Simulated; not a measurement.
# F4Nd3Pt7, r2SCAN: a self-consistent calculation at fixed positions

Program: an electronic-structure code (development build), plane waves with its own PAW datasets. The cell is a known structure type with other elements put in, at an estimated volume. It was generated, and needn't be a real material.

## Input

Lengths are in Å, energies in eV and positions fractional. Keys for the starting density, mixing and convergence are left out.

```yaml
crystal:
  lattice:
    - [0.0, 3.968307, 0.0]
    - [7.598297, -1.984154, 0.0]
    - [-1.657492, 1.984154, -7.447246]
  atoms:
    - { symbol: F, position: [0.3629, 0.1342, 0.4084] }
    - { symbol: F, position: [0.6371, 0.8658, 0.5916] }
    - { symbol: Nd, position: [0.174, 0.6627, 0.3147] }
    - { symbol: Nd, position: [0.826, 0.3373, 0.6853] }
    - { symbol: Nd, position: [0.5, 0.0, 0.0] }
    - { symbol: Pt, position: [0.1703, 0.0656, 0.725] }
    - { symbol: Pt, position: [0.8297, 0.9344, 0.275] }
    - { symbol: Pt, position: [0.37658, 0.60016, 0.847] }
    - { symbol: Pt, position: [0.62342, 0.39984, 0.153] }
    - { symbol: Pt, position: [0.01363, 0.70966, 0.6824] }
    - { symbol: Pt, position: [0.98637, 0.29034, 0.3176] }
    - { symbol: Pt, position: [0.5, 0.5, 0.5] }
    - { symbol: F, position: [0.1714, 0.3171, 0.9743] }
    - { symbol: F, position: [0.8286, 0.6829, 0.0257] }
kpoints:
  mp_grid: { grid: [5, 3, 3], shift: [0.5, 0.0, 0.0] }
magnetization:
  spin_polarized: false
scf:
  occupations: { method: fermi_dirac, width: 0.0286 }
  lower_state_search: standard
hamiltonian:
  pseudopotentials: { kind: paw }
  xc: r2scan
basis:
  ecutwfc: 500
```

## Result

- Free energy: -113023.4681 eV per cell, -8073.1049 eV per atom (its zero depends on the PAW datasets)
- Energy extrapolated to zero smearing: -113023.3974 eV per cell
- Valence electrons: 196
- k-points at the start of the run: 23
- Spin: not polarised

Electrons near each atom are the smooth valence density's integral over a sphere (radii in Å: F 0.96, Nd 1.40, Pt 1.40). The spheres may overlap, only waves up to 11 Å⁻¹ are summed, and the values aren't ionic charges.

| Atom | Electrons |
|---|---|
| F 1 | 6.67 |
| F 2 | 6.67 |
| Nd 3 | 11.72 |
| Nd 4 | 11.72 |
| Nd 5 | 11.49 |
| Pt 6 | 16.99 |
| Pt 7 | 16.99 |
| Pt 8 | 17.17 |
| Pt 9 | 17.17 |
| Pt 10 | 17.20 |
| Pt 11 | 17.20 |
| Pt 12 | 17.35 |
| F 13 | 6.68 |
| F 14 | 6.68 |

Long-wave Fourier components of the smooth valence density, as its integral over the cell times exp(-iG·r), in electrons:

| h k l | d, Å | Re | Im |
|---|---|---|---|
| 0 0 1 | 7.447 | -12.0 | 0.00 |
| 0 1 0 | 7.417 | -18.2 | 0.00 |
| 0 1 -1 | 5.940 | 19.5 | 0.00 |
| 0 1 1 | 4.763 | -14.1 | 0.00 |
| 1 0 0 | 3.764 | 4.10 | 0.00 |
| 1 -1 1 | 3.764 | 4.10 | 0.00 |
| 0 0 2 | 3.724 | -24.8 | 0.00 |
| 0 2 0 | 3.708 | 7.40 | 0.00 |
| 1 0 1 | 3.663 | 13.2 | 0.00 |
| 1 -1 0 | 3.663 | 13.2 | 0.00 |
| 0 1 -2 | 3.662 | -13.8 | 0.00 |
| 0 2 -1 | 3.651 | -26.1 | 0.00 |
| 1 0 -1 | 3.120 | -27.1 | 0.00 |
| 1 -1 2 | 3.120 | -27.1 | 0.00 |

This state isn't known to be the ground state.
